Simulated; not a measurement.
# Ho2Cl2O4H4, PBE: a self-consistent calculation at fixed positions

Program: an electronic-structure code (development build), plane waves with its own PAW datasets. The cell is a slab in vacuum. It was generated, and needn't be a real material.

## Input

Lengths are in Å, energies in eV and positions fractional. Keys for the starting density, mixing and convergence are left out.

```yaml
crystal:
  lattice:
    - [6.186242, 0.0, 0.0]
    - [-0.066807, 3.673589, 0.0]
    - [0.0, 0.0, 13.537348]
  atoms:
    - { symbol: Ho, position: [0.052233, 0.221665, 0.397615] }
    - { symbol: Ho, position: [0.532061, 0.729334, 0.292526] }
    - { symbol: Cl, position: [0.188297, 0.7318, 0.071473] }
    - { symbol: Cl, position: [0.667051, 0.233175, 0.143658] }
    - { symbol: O, position: [0.924714, 0.741457, 0.299827] }
    - { symbol: O, position: [0.653228, 0.228588, 0.386838] }
    - { symbol: H, position: [0.985952, 0.747735, 0.237861] }
    - { symbol: H, position: [0.604426, 0.189899, 0.454138] }
    - { symbol: O, position: [0.302832, 0.706069, 0.422206] }
    - { symbol: O, position: [0.293233, 0.235318, 0.265495] }
    - { symbol: H, position: [0.648926, 0.753531, 0.01579] }
    - { symbol: H, position: [0.225282, 0.239108, 0.192179] }
kpoints:
  mp_grid: { grid: [3, 5, 1], shift: [0.5, 0.5, 0.0] }
magnetization:
  spin_polarized: false
scf:
  occupations: { method: fermi_dirac }
  lower_state_search: "off"
hamiltonian:
  pseudopotentials: { kind: paw }
  xc: pbe
basis:
  ecutwfc: 420
```

## Result

- Free energy: -27131.7300 eV per cell, -2260.9775 eV per atom (its zero depends on the PAW datasets)
- Energy extrapolated to zero smearing: -27130.9866 eV per cell
- Valence electrons: 84
- k-points at the start of the run: 8
- Spin: not polarised

Electrons near each atom are the smooth valence density's integral over a sphere (radii in Å: Ho 1.40, Cl 1.28, O 0.95, H 0.66). The spheres may overlap, only waves up to 11 Å⁻¹ are summed, and the values aren't ionic charges.

| Atom | Electrons |
|---|---|
| Ho 1 | 18.86 |
| Ho 2 | 18.89 |
| Cl 3 | 6.03 |
| Cl 4 | 6.12 |
| O 5 | 5.90 |
| O 6 | 5.85 |
| H 7 | 1.18 |
| H 8 | 1.05 |
| O 9 | 5.54 |
| O 10 | 5.76 |
| H 11 | 0.35 |
| H 12 | 0.80 |

Long-wave Fourier components of the smooth valence density, as its integral over the cell times exp(-iG·r), in electrons:

| h k l | d, Å | Re | Im |
|---|---|---|---|
| 0 0 1 | 13.537 | -22.9 | -60.6 |
| 0 0 2 | 6.769 | -14.6 | 31.4 |
| 1 0 0 | 6.185 | -3.17 | -6.04 |
| 1 0 1 | 5.626 | -6.91 | 9.88 |
| 1 0 -1 | 5.626 | -4.37 | -4.24 |
| 1 0 2 | 4.566 | 17.7 | -0.87 |
| 1 0 -2 | 4.566 | 11.7 | -11.9 |
| 0 0 3 | 4.512 | 22.1 | -12.8 |
| 0 1 0 | 3.674 | 0.42 | 0.07 |
| 1 0 3 | 3.645 | -7.84 | -18.0 |
| 1 0 -3 | 3.645 | 4.88 | 18.0 |
| 0 1 1 | 3.545 | 1.55 | 8.35 |
| 0 1 -1 | 3.545 | -3.91 | 8.30 |
| 0 0 4 | 3.384 | -9.12 | -6.51 |

This state isn't known to be the ground state.
